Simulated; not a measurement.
# Li4Mn2Si2O8, PBE +U: a self-consistent calculation at fixed positions

Program: an electronic-structure code (development build), plane waves with its own PAW datasets. The cell is strained, with displaced atoms. It was generated, and needn't be a real material.

## Input

Lengths are in Å, energies in eV and positions fractional. Keys for the starting density, mixing and convergence are left out.

```yaml
crystal:
  lattice:
    - [6.319751, 0.006614, 0.019211]
    - [0.005624, 5.403122, -0.064682]
    - [0.015119, -0.059871, 4.973604]
  atoms:
    - { symbol: Li, position: [0.746382, 0.822016, 0.976372] }
    - { symbol: Li, position: [0.756097, 0.162977, 0.483014] }
    - { symbol: Li, position: [0.250981, 0.843045, 0.999339] }
    - { symbol: Li, position: [0.238772, 0.169133, 0.483128] }
    - { symbol: Mn, position: [0.508629, 0.338389, 0.987032], spin: 4.5 }
    - { symbol: Mn, position: [0.988349, 0.66087, 0.489288], spin: -4.5 }
    - { symbol: Si, position: [0.008137, 0.31541, 0.976542] }
    - { symbol: Si, position: [0.497305, 0.684915, 0.48219] }
    - { symbol: O, position: [0.508484, 0.67939, 0.142778] }
    - { symbol: O, position: [0.002879, 0.342866, 0.650854] }
    - { symbol: O, position: [0.493176, 0.394451, 0.565755] }
    - { symbol: O, position: [0.986431, 0.632681, 0.089509] }
    - { symbol: O, position: [0.785527, 0.168682, 0.079552] }
    - { symbol: O, position: [0.703899, 0.82108, 0.616093] }
    - { symbol: O, position: [0.209233, 0.187842, 0.121848] }
    - { symbol: O, position: [0.2851, 0.823436, 0.556916] }
kpoints:
  mp_grid: { grid: [3, 4, 4], shift: [0.5, 0.0, 0.0] }
magnetization:
  spin_polarized: true
scf:
  occupations: { method: fermi_dirac, width: 0.1219 }
hamiltonian:
  pseudopotentials: { kind: paw }
  xc: pbe
  hubbard:
    sites: [{ species: Mn, l: d, u_eff: 2.09 }]
    projectors: all-electron-ortho-atomic
basis:
  ecutwfc: 420
```

## Result

- Free energy: -14442.0745 eV per cell, -902.6297 eV per atom (its zero depends on the PAW datasets)
- Energy extrapolated to zero smearing: -14442.0745 eV per cell
- Valence electrons: 98
- k-points at the start of the run: 26
- Spin: collinear
- Total spin moment of the cell: about 0.0 μB

Electrons near each atom are the smooth valence density's integral over a sphere (radii in Å: Li 1.40, Mn 1.40, Si 1.40, O 0.95). The spheres may overlap, only waves up to 11 Å⁻¹ are summed, and the values aren't ionic charges. The spin moments are the program's own, from other spheres that don't overlap.

| Atom | Electrons | Spin moment, μB |
|---|---|---|
| Li 1 | 4.21 | 0.00 |
| Li 2 | 3.33 | 0.00 |
| Li 3 | 3.29 | 0.00 |
| Li 4 | 3.95 | 0.00 |
| Mn 5 | 14.30 | 3.93 |
| Mn 6 | 14.53 | -3.83 |
| Si 7 | 6.46 | 0.00 |
| Si 8 | 7.31 | 0.00 |
| O 9 | 5.85 | 0.05 |
| O 10 | 5.89 | -0.04 |
| O 11 | 5.83 | 0.04 |
| O 12 | 5.76 | -0.05 |
| O 13 | 5.81 | 0.03 |
| O 14 | 5.86 | -0.03 |
| O 15 | 5.85 | 0.02 |
| O 16 | 5.89 | -0.03 |

Long-wave Fourier components of the smooth valence density, as its integral over the cell times exp(-iG·r), in electrons:

| h k l | d, Å | Re | Im |
|---|---|---|---|
| 1 0 0 | 6.320 | -0.03 | 1.95 |
| 0 1 0 | 5.402 | -14.8 | 1.17 |
| 0 0 1 | 4.973 | -0.65 | -1.35 |
| 1 1 0 | 4.111 | -1.50 | 9.35 |
| 1 -1 0 | 4.102 | 1.38 | -10.6 |
| 1 0 1 | 3.920 | -15.6 | 1.65 |
| 1 0 -1 | 3.896 | -11.0 | 3.23 |
| 0 1 -1 | 3.703 | -0.52 | -17.6 |
| 0 1 1 | 3.615 | 2.28 | -19.0 |
| 1 -1 1 | 3.199 | 6.63 | -0.45 |
| 1 1 -1 | 3.191 | 9.81 | 2.03 |
| 2 0 0 | 3.160 | 17.5 | -0.17 |
| 1 1 1 | 3.146 | 8.18 | -0.36 |
| 1 -1 -1 | 3.130 | 9.67 | 1.03 |

This state isn't known to be the ground state.
